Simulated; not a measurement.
# Cu2F4, PBE: a self-consistent calculation at fixed positions

Program: an electronic-structure code (development build), plane waves with its own PAW datasets. The cell is a known structure type with other elements put in, at an estimated volume. It was generated, and needn't be a real material.

## Input

Lengths are in Å, energies in eV and positions fractional. Keys for the starting density, mixing and convergence are left out.

```yaml
crystal:
  lattice:
    - [4.75329726, 0.0, 0.0]
    - [0.0, 4.75329726, 0.0]
    - [0.0, 0.0, 3.12458792]
  atoms:
    - { symbol: Cu, position: [0.0, 0.0, 0.0], spin: 1.0 }
    - { symbol: Cu, position: [0.5, 0.5, 0.5], spin: 1.0 }
    - { symbol: F, position: [0.304, 0.304, 0.0] }
    - { symbol: F, position: [0.696, 0.696, 0.0] }
    - { symbol: F, position: [0.804, 0.196, 0.5] }
    - { symbol: F, position: [0.196, 0.804, 0.5] }
kpoints:
  mp_grid: { grid: [4, 4, 6], shift: [0.5, 0.5, 0.0] }
magnetization:
  spin_polarized: true
scf:
  occupations: { method: fermi_dirac, width: 0.018 }
hamiltonian:
  pseudopotentials: { kind: paw }
  xc: pbe
basis:
  ecutwfc: 420
```

## Result

- Free energy: -16481.6847 eV per cell, -2746.9474 eV per atom (its zero depends on the PAW datasets)
- Energy extrapolated to zero smearing: -16481.6837 eV per cell
- Valence electrons: 66
- k-points at the start of the run: 12
- Spin: collinear
- Total spin moment of the cell: about 2.0 μB

Electrons near each atom are the smooth valence density's integral over a sphere (radii in Å: Cu 1.40, F 0.96). The spheres may overlap, only waves up to 11 Å⁻¹ are summed, and the values aren't ionic charges. The spin moments are the program's own, from other spheres that don't overlap.

| Atom | Electrons | Spin moment, μB |
|---|---|---|
| Cu 1 | 18.59 | 0.73 |
| Cu 2 | 18.59 | 0.73 |
| F 3 | 6.70 | 0.13 |
| F 4 | 6.70 | 0.13 |
| F 5 | 6.70 | 0.13 |
| F 6 | 6.70 | 0.13 |

Long-wave Fourier components of the smooth valence density, as its integral over the cell times exp(-iG·r), in electrons:

| h k l | d, Å | Re | Im |
|---|---|---|---|
| 1 1 0 | 3.361 | 32.6 | 0.00 |
| 1 -1 0 | 3.361 | 32.6 | 0.00 |
| 0 1 1 | 2.611 | 20.3 | 0.00 |
| 0 1 -1 | 2.611 | 20.3 | 0.00 |
| 1 0 1 | 2.611 | 20.3 | 0.00 |
| 1 0 -1 | 2.611 | 20.3 | 0.00 |
| 0 2 0 | 2.377 | 11.1 | 0.00 |
| 2 0 0 | 2.377 | 11.1 | 0.00 |
| 1 1 1 | 2.288 | -16.1 | 0.00 |
| 1 1 -1 | 2.288 | -16.1 | 0.00 |
| 1 -1 1 | 2.288 | 16.1 | 0.00 |
| 1 -1 -1 | 2.288 | 16.1 | 0.00 |
| 1 2 0 | 2.126 | 10.0 | 0.00 |
| 1 -2 0 | 2.126 | -10.0 | 0.00 |

This state isn't known to be the ground state.
